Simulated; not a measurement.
# GdRu2, r2SCAN: a self-consistent calculation at fixed positions

Program: an electronic-structure code (development build), plane waves with its own PAW datasets. The cell is a crystal's, with a point defect. It was generated, and needn't be a real material.

## Input

Lengths are in Å, energies in eV and positions fractional. Keys for the starting density, mixing and convergence are left out.

```yaml
crystal:
  lattice:
    - [4.115736, 0.130286, -0.082931]
    - [0.130286, 3.989823, 0.152852]
    - [-0.082931, 0.152852, 4.083201]
  atoms:
    - { symbol: Gd, position: [0.989455, 0.055984, 0.017363] }
    - { symbol: Ru, position: [0.961974, 0.518143, 0.491787] }
    - { symbol: Ru, position: [0.484844, 0.474954, 0.021793] }
kpoints:
  mp_grid: { grid: [5, 5, 5], shift: [0.0, 0.0, 0.5] }
magnetization:
  spin_polarized: false
scf:
  occupations: { method: fermi_dirac, width: 0.0119 }
  lower_state_search: standard
hamiltonian:
  pseudopotentials: { kind: paw }
  xc: r2scan
basis:
  ecutwfc: 500
```

## Result

- Free energy: -21116.6438 eV per cell, -7038.8813 eV per atom (its zero depends on the PAW datasets)
- Energy extrapolated to zero smearing: -21116.6417 eV per cell
- Valence electrons: 50
- k-points at the start of the run: 63
- Spin: not polarised

Electrons near each atom are the smooth valence density's integral over a sphere (radii in Å: Gd 1.40, Ru 1.40). The spheres may overlap, only waves up to 11 Å⁻¹ are summed, and the values aren't ionic charges.

| Atom | Electrons |
|---|---|
| Gd 1 | 16.13 |
| Ru 2 | 15.03 |
| Ru 3 | 15.04 |

Long-wave Fourier components of the smooth valence density, as its integral over the cell times exp(-iG·r), in electrons:

| h k l | d, Å | Re | Im |
|---|---|---|---|
| 1 0 0 | 4.106 | 12.7 | 2.58 |
| 0 0 1 | 4.071 | 12.8 | -3.70 |
| 0 1 0 | 3.975 | -11.4 | -4.99 |
| 0 1 1 | 2.961 | 9.22 | -5.40 |
| 1 0 -1 | 2.957 | -8.39 | -2.12 |
| 1 1 0 | 2.956 | 9.66 | -1.77 |
| 1 0 1 | 2.829 | -7.88 | -2.66 |
| 1 -1 0 | 2.765 | 9.33 | 0.32 |
| 0 1 -1 | 2.740 | 9.55 | -6.36 |
| 1 1 1 | 2.422 | 23.0 | -1.01 |
| 1 -1 -1 | 2.382 | 21.8 | 6.95 |
| 1 1 -1 | 2.363 | 22.3 | 1.93 |
| 1 -1 1 | 2.204 | 20.0 | 3.56 |
| 2 0 0 | 2.053 | 18.2 | 4.88 |

This state isn't known to be the ground state.
